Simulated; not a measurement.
# Mo2Al2B2, r2SCAN: a self-consistent calculation at fixed positions

Program: an electronic-structure code (development build), plane waves with its own PAW datasets. The cell matches entry 4343331 of the Crystallography Open Database, at 1.046 times its volume per atom.

## Input

Lengths are in Å, energies in eV and positions fractional. Keys for the starting density, mixing and convergence are left out.

```yaml
crystal:
  lattice:
    - [3.247399, 0.0, 0.0]
    - [1.623699, -7.066876, 0.0]
    - [0.0, 0.0, -3.1408]
  atoms:
    - { symbol: Mo, position: [0.41052, 0.17896, 0.75] }
    - { symbol: Mo, position: [0.58948, 0.82104, 0.25] }
    - { symbol: Al, position: [0.19849, 0.60302, 0.75] }
    - { symbol: Al, position: [0.80151, 0.39698, 0.25] }
    - { symbol: B, position: [0.9662, 0.0676, 0.25] }
    - { symbol: B, position: [0.0338, 0.9324, 0.75] }
kpoints:
  mp_grid: { grid: [6, 3, 6], shift: [0.0, 0.5, 0.5] }
magnetization:
  spin_polarized: false
scf:
  occupations: { method: fermi_dirac, width: 0.0984 }
  lower_state_search: "off"
hamiltonian:
  pseudopotentials: { kind: paw }
  xc: r2scan
basis:
  ecutwfc: 500
```

## Result

- Free energy: -11331.9554 eV per cell, -1888.6592 eV per atom (its zero depends on the PAW datasets)
- Energy extrapolated to zero smearing: -11331.9305 eV per cell
- Valence electrons: 40
- k-points at the start of the run: 30
- Spin: not polarised

Electrons near each atom are the smooth valence density's integral over a sphere (radii in Å: Mo 1.40, Al 1.40, B 1.15). The spheres may overlap, only waves up to 11 Å⁻¹ are summed, and the values aren't ionic charges.

| Atom | Electrons |
|---|---|
| Mo 1 | 12.89 |
| Mo 2 | 12.89 |
| Al 3 | 2.43 |
| Al 4 | 2.43 |
| B 5 | 3.19 |
| B 6 | 3.19 |

Long-wave Fourier components of the smooth valence density, as its integral over the cell times exp(-iG·r), in electrons:

| h k l | d, Å | Re | Im |
|---|---|---|---|
| 0 1 0 | 7.067 | 11.8 | 0.00 |
| 0 2 0 | 3.533 | -8.58 | 0.00 |
| 1 0 0 | 3.165 | -10.5 | 0.00 |
| 1 1 0 | 3.165 | -10.5 | 0.00 |
| 0 1 1 | 2.870 | 11.7 | 0.00 |
| 0 1 -1 | 2.870 | -11.7 | 0.00 |
| 1 2 0 | 2.674 | 2.96 | 0.00 |
| 1 -1 0 | 2.674 | 2.96 | 0.00 |
| 0 3 0 | 2.356 | -10.4 | 0.00 |
| 0 2 1 | 2.348 | 7.52 | 0.00 |
| 0 2 -1 | 2.348 | -7.52 | 0.00 |
| 1 0 1 | 2.229 | 5.78 | 0.00 |
| 1 0 -1 | 2.229 | -5.78 | 0.00 |
| 1 1 1 | 2.229 | -5.78 | 0.00 |

This state isn't known to be the ground state.
